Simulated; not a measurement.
# MoBa2ZnS6, a composed functional +U: a self-consistent calculation at fixed positions

Program: an electronic-structure code (development build), plane waves with its own PAW datasets. The cell is a known structure type with other elements put in, at an estimated volume. It was generated, and needn't be a real material.

## Input

Lengths are in Å, energies in eV and positions fractional. Keys for the starting density, mixing and convergence are left out.

```yaml
crystal:
  lattice:
    - [0.0, 4.71995, 4.71995]
    - [4.71995, 0.0, 4.71995]
    - [4.71995, 4.71995, 0.0]
  atoms:
    - { symbol: Mo, position: [0.0, 0.0, 0.0] }
    - { symbol: Ba, position: [0.25, 0.25, 0.25] }
    - { symbol: Ba, position: [0.75, 0.75, 0.75] }
    - { symbol: Zn, position: [0.5, 0.5, 0.5] }
    - { symbol: S, position: [0.776, 0.224, 0.224] }
    - { symbol: S, position: [0.224, 0.776, 0.224] }
    - { symbol: S, position: [0.224, 0.776, 0.776] }
    - { symbol: S, position: [0.776, 0.224, 0.776] }
    - { symbol: S, position: [0.224, 0.224, 0.776] }
    - { symbol: S, position: [0.776, 0.776, 0.224] }
kpoints:
  mp_grid: { grid: [4, 4, 4], shift: [0.0, 0.0, 0.0] }
magnetization:
  spin_polarized: false
scf:
  occupations: { method: fermi_dirac }
  lower_state_search: "off"
hamiltonian:
  pseudopotentials: { kind: paw }
  xc: { exchange: r2scan, correlation: pbe }
  hubbard:
    projectors: all-electron-ortho-atomic
    sites: [{ species: Zn, l: d, u_eff: 6.74 }]
basis:
  ecutwfc: 500
```

## Result

- Free energy: -25662.7091 eV per cell, -2566.2709 eV per atom (its zero depends on the PAW datasets)
- Energy extrapolated to zero smearing: -25662.6686 eV per cell
- Valence electrons: 82
- k-points at the start of the run: 8
- Spin: not polarised

Electrons near each atom are the smooth valence density's integral over a sphere (radii in Å: Mo 1.40, Ba 1.40, Zn 1.40, S 1.32). The spheres may overlap, only waves up to 11 Å⁻¹ are summed, and the values aren't ionic charges.

| Atom | Electrons |
|---|---|
| Mo 1 | 14.20 |
| Ba 2 | 7.33 |
| Ba 3 | 7.33 |
| Zn 4 | 10.92 |
| S 5 | 5.71 |
| S 6 | 5.71 |
| S 7 | 5.71 |
| S 8 | 5.71 |
| S 9 | 5.71 |
| S 10 | 5.71 |

Eigenvalues of the Hubbard occupation matrices (for one spin):

- Zn 4 3d: 1.00 1.00 1.00 1.00 1.00

Long-wave Fourier components of the smooth valence density, as its integral over the cell times exp(-iG·r), in electrons:

| h k l | d, Å | Re | Im |
|---|---|---|---|
| 0 0 1 | 5.450 | 5.48 | 0.00 |
| 0 1 0 | 5.450 | 5.48 | 0.00 |
| 1 0 0 | 5.450 | 5.48 | 0.00 |
| 1 1 1 | 5.450 | 5.48 | 0.00 |
| 0 1 1 | 4.720 | 17.8 | 0.00 |
| 1 0 1 | 4.720 | 17.8 | 0.00 |
| 1 1 0 | 4.720 | 17.8 | 0.00 |
| 0 1 -1 | 3.337 | 19.6 | 0.00 |
| 1 0 -1 | 3.337 | 19.6 | 0.00 |
| 1 1 2 | 3.337 | 19.6 | 0.00 |
| 1 2 1 | 3.337 | 19.6 | 0.00 |
| 1 -1 0 | 3.337 | 19.6 | 0.00 |
| 2 1 1 | 3.337 | 19.6 | 0.00 |
| 0 1 2 | 2.846 | -1.64 | 0.00 |

This state isn't known to be the ground state.
